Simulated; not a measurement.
# AlC2NClH5, r2SCAN: a self-consistent calculation at fixed positions

Program: an electronic-structure code (development build), plane waves with its own PAW datasets. The system is an isolated atom, molecule or cluster in a periodic box.

## Input

Lengths are in Å, energies in eV and positions fractional. Keys for the starting density, mixing and convergence are left out.

```yaml
crystal:
  lattice:
    - [12.100849, 0.0, 0.0]
    - [0.0, 11.798423, 0.0]
    - [0.0, 0.0, 12.069122]
  atoms:
    - { symbol: Al, position: [0.476728168, 0.507231418, 0.496926011] }
    - { symbol: C, position: [0.405451629, 0.622703389, 0.588583317] }
    - { symbol: C, position: [0.528172745, 0.398075534, 0.417768415] }
    - { symbol: "N", position: [0.632825842, 0.425413764, 0.357545539] }
    - { symbol: Cl, position: [0.310603487, 0.56658491, 0.688580016] }
    - { symbol: H, position: [0.367105605, 0.681434894, 0.5391875] }
    - { symbol: H, position: [0.472166632, 0.661644576, 0.634620477] }
    - { symbol: H, position: [0.480134349, 0.318565106, 0.395851796] }
    - { symbol: H, position: [0.628050192, 0.488600784, 0.311419984] }
    - { symbol: H, position: [0.689396513, 0.427293754, 0.416493295] }
kpoints:
  mp_grid: { grid: [1, 1, 1], shift: [0.0, 0.0, 0.0] }
magnetization:
  spin_polarized: false
scf:
  occupations: { method: gaussian, width: 0.0102 }
  lower_state_search: "off"
hamiltonian:
  pseudopotentials: { kind: paw }
  xc: r2scan
total_charge: 1
basis:
  ecutwfc: 500
```

## Result

- Free energy: -2582.6640 eV per cell, -258.2664 eV per atom (its zero depends on the PAW datasets)
- Energy extrapolated to zero smearing: -2582.6612 eV per cell
- Valence electrons: 27
- k-points at the start of the run: 1
- Spin: not polarised

Electrons near each atom are the smooth valence density's integral over a sphere (radii in Å: Al 1.40, C 1.06, N 1.02, Cl 1.28, H 0.66). The spheres may overlap, only waves up to 11 Å⁻¹ are summed, and the values aren't ionic charges.

| Atom | Electrons |
|---|---|
| Al 1 | 2.55 |
| C 2 | 4.40 |
| C 3 | 4.17 |
| N 4 | 5.51 |
| Cl 5 | 6.29 |
| H 6 | 0.95 |
| H 7 | 0.87 |
| H 8 | 0.80 |
| H 9 | 1.12 |
| H 10 | 1.01 |

Long-wave Fourier components of the smooth valence density, as its integral over the cell times exp(-iG·r), in electrons:

| h k l | d, Å | Re | Im |
|---|---|---|---|
| 1 0 0 | 12.101 | -18.3 | -3.91 |
| 0 0 1 | 12.069 | -17.7 | 1.57 |
| 0 1 0 | 11.798 | -21.4 | 1.20 |
| 1 0 1 | 8.545 | 24.0 | 2.43 |
| 1 0 -1 | 8.545 | 2.11 | 0.53 |
| 1 1 0 | 8.448 | 21.1 | 2.89 |
| 1 -1 0 | 8.448 | 7.18 | 2.45 |
| 0 1 1 | 8.437 | 5.54 | -1.29 |
| 0 1 -1 | 8.437 | 21.8 | 0.78 |
| 1 1 1 | 6.921 | -18.1 | -0.53 |
| 1 1 -1 | 6.921 | -10.4 | -1.48 |
| 1 -1 1 | 6.921 | -20.3 | -2.90 |
| 1 -1 -1 | 6.921 | 9.03 | 2.20 |
| 2 0 0 | 6.050 | 2.47 | 2.04 |

This state isn't known to be the ground state.
